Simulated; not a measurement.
# O6Cr2, revPBE with spin-orbit coupling: a self-consistent calculation at fixed positions

Program: an electronic-structure code (development build), plane waves with its own PAW datasets. The cell is strained, with displaced atoms. It was generated, and needn't be a real material.

## Input

Lengths are in Å, energies in eV and positions fractional. Keys for the starting density, mixing and convergence are left out.

```yaml
crystal:
  lattice:
    - [2.38367898, 4.36339031, 0.08253095]
    - [2.41357508, -4.38012193, -0.05405296]
    - [-0.034151, -0.0916678, -5.90504903]
  atoms:
    - { symbol: O, position: [0.14528429, 0.46469679, 0.75714406] }
    - { symbol: O, position: [0.46763458, 0.15445832, 0.25552202] }
    - { symbol: Cr, position: [0.89284951, 0.12251189, 0.73050472], spin: 3, spin_axis: [-0.00578, -0.01552, -0.99986] }
    - { symbol: Cr, position: [0.11693464, 0.91670547, 0.25021631], spin: 3, spin_axis: [-0.00578, -0.01552, -0.99986] }
    - { symbol: O, position: [0.89070503, 0.89764649, 0.0051018] }
    - { symbol: O, position: [0.8789111, 0.89437869, 0.491809] }
    - { symbol: O, position: [0.65668013, 0.19647947, 0.76211015] }
    - { symbol: O, position: [0.21901457, 0.65094243, 0.25223986] }
kpoints:
  mp_grid: { grid: [4, 4, 3], shift: [0.5, 0.0, 0.0] }
magnetization:
  noncollinear: true
  spin_orbit: true
scf:
  occupations: { method: fermi_dirac }
hamiltonian:
  pseudopotentials: { kind: paw_fr }
  xc: revpbe
basis:
  ecutwfc: 420
```

## Result

- Free energy: -10169.7027 eV per cell, -1271.2128 eV per atom (its zero depends on the PAW datasets)
- Energy extrapolated to zero smearing: -10169.7022 eV per cell
- Valence electrons: 64
- k-points at the start of the run: 48
- Spin: spinor wavefunctions, with every site's spin moment under 0.01 μB

Electrons near each atom are the smooth valence density's integral over a sphere (radii in Å: O 0.95, Cr 1.40). The spheres may overlap, only waves up to 11 Å⁻¹ are summed, and the values aren't ionic charges.

| Atom | Electrons |
|---|---|
| O 1 | 5.83 |
| O 2 | 5.82 |
| Cr 3 | 17.29 |
| Cr 4 | 16.38 |
| O 5 | 5.63 |
| O 6 | 5.67 |
| O 7 | 5.99 |
| O 8 | 5.57 |

Long-wave Fourier components of the smooth valence density, as its integral over the cell times exp(-iG·r), in electrons:

| h k l | d, Å | Re | Im |
|---|---|---|---|
| 0 0 1 | 5.903 | -1.06 | -0.67 |
| 1 -1 0 | 4.370 | 1.28 | 2.02 |
| 0 1 0 | 4.218 | 22.0 | -1.79 |
| 1 0 0 | 4.192 | 20.6 | 0.46 |
| 1 -1 -1 | 3.566 | 24.6 | 1.38 |
| 1 -1 1 | 3.461 | -25.2 | -3.82 |
| 1 0 -1 | 3.460 | 17.8 | -4.87 |
| 0 1 1 | 3.439 | 16.6 | -4.39 |
| 0 1 -1 | 3.424 | -18.5 | 5.26 |
| 1 0 1 | 3.378 | -18.8 | 3.30 |
| 0 0 2 | 2.951 | -26.4 | -0.55 |
| 1 -2 0 | 2.498 | 5.64 | -14.5 |
| 2 -1 0 | 2.482 | 3.88 | 13.2 |
| 1 -1 -2 | 2.482 | 12.6 | 0.85 |

This state isn't known to be the ground state.
